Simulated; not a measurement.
# TbSe, r2SCAN: a self-consistent calculation at fixed positions

Program: an electronic-structure code (development build), plane waves with its own PAW datasets. The cell is a known structure type with other elements put in, at an estimated volume. It was generated, and needn't be a real material.

## Input

Lengths are in Å, energies in eV and positions fractional. Keys for the starting density, mixing and convergence are left out.

```yaml
crystal:
  lattice:
    - [0.0, 3.030959, 3.030959]
    - [3.030959, 0.0, 3.030959]
    - [3.030959, 3.030959, 0.0]
  atoms:
    - { symbol: Tb, position: [0.0, 0.0, 0.0] }
    - { symbol: Se, position: [0.5, 0.5, 0.5] }
kpoints:
  mp_grid: { grid: [5, 5, 5], shift: [0.0, 0.0, 0.0] }
magnetization:
  spin_polarized: false
scf:
  occupations: { method: fermi_dirac }
  lower_state_search: standard
hamiltonian:
  pseudopotentials: { kind: paw }
  xc: r2scan
basis:
  ecutwfc: 500
```

## Result

- Free energy: -15433.8790 eV per cell, -7716.9395 eV per atom (its zero depends on the PAW datasets)
- Energy extrapolated to zero smearing: -15433.7797 eV per cell
- Valence electrons: 35
- k-points at the start of the run: 63 (the crystal's symmetry wasn't imposed)
- Spin: not polarised

Electrons near each atom are the smooth valence density's integral over a sphere (radii in Å: Tb 1.40, Se 1.40). The spheres may overlap, only waves up to 11 Å⁻¹ are summed, and the values aren't ionic charges.

| Atom | Electrons |
|---|---|
| Tb 1 | 16.76 |
| Se 2 | 15.15 |

Long-wave Fourier components of the smooth valence density, as its integral over the cell times exp(-iG·r), in electrons:

| h k l | d, Å | Re | Im |
|---|---|---|---|
| 0 0 1 | 3.500 | 0.92 | 0.00 |
| 0 1 0 | 3.500 | 0.92 | 0.00 |
| 1 0 0 | 3.500 | 0.92 | 0.00 |
| 1 1 1 | 3.500 | 0.92 | 0.00 |
| 0 1 1 | 3.031 | 22.8 | 0.00 |
| 1 0 1 | 3.031 | 22.8 | 0.00 |
| 1 1 0 | 3.031 | 22.8 | 0.00 |
| 0 1 -1 | 2.143 | 16.8 | 0.00 |
| 1 0 -1 | 2.143 | 16.8 | 0.00 |
| 1 1 2 | 2.143 | 16.8 | 0.00 |
| 1 2 1 | 2.143 | 16.8 | 0.00 |
| 1 -1 0 | 2.143 | 16.8 | 0.00 |
| 2 1 1 | 2.143 | 16.8 | 0.00 |
| 1 1 -1 | 1.828 | -0.16 | 0.00 |

This state isn't known to be the ground state.
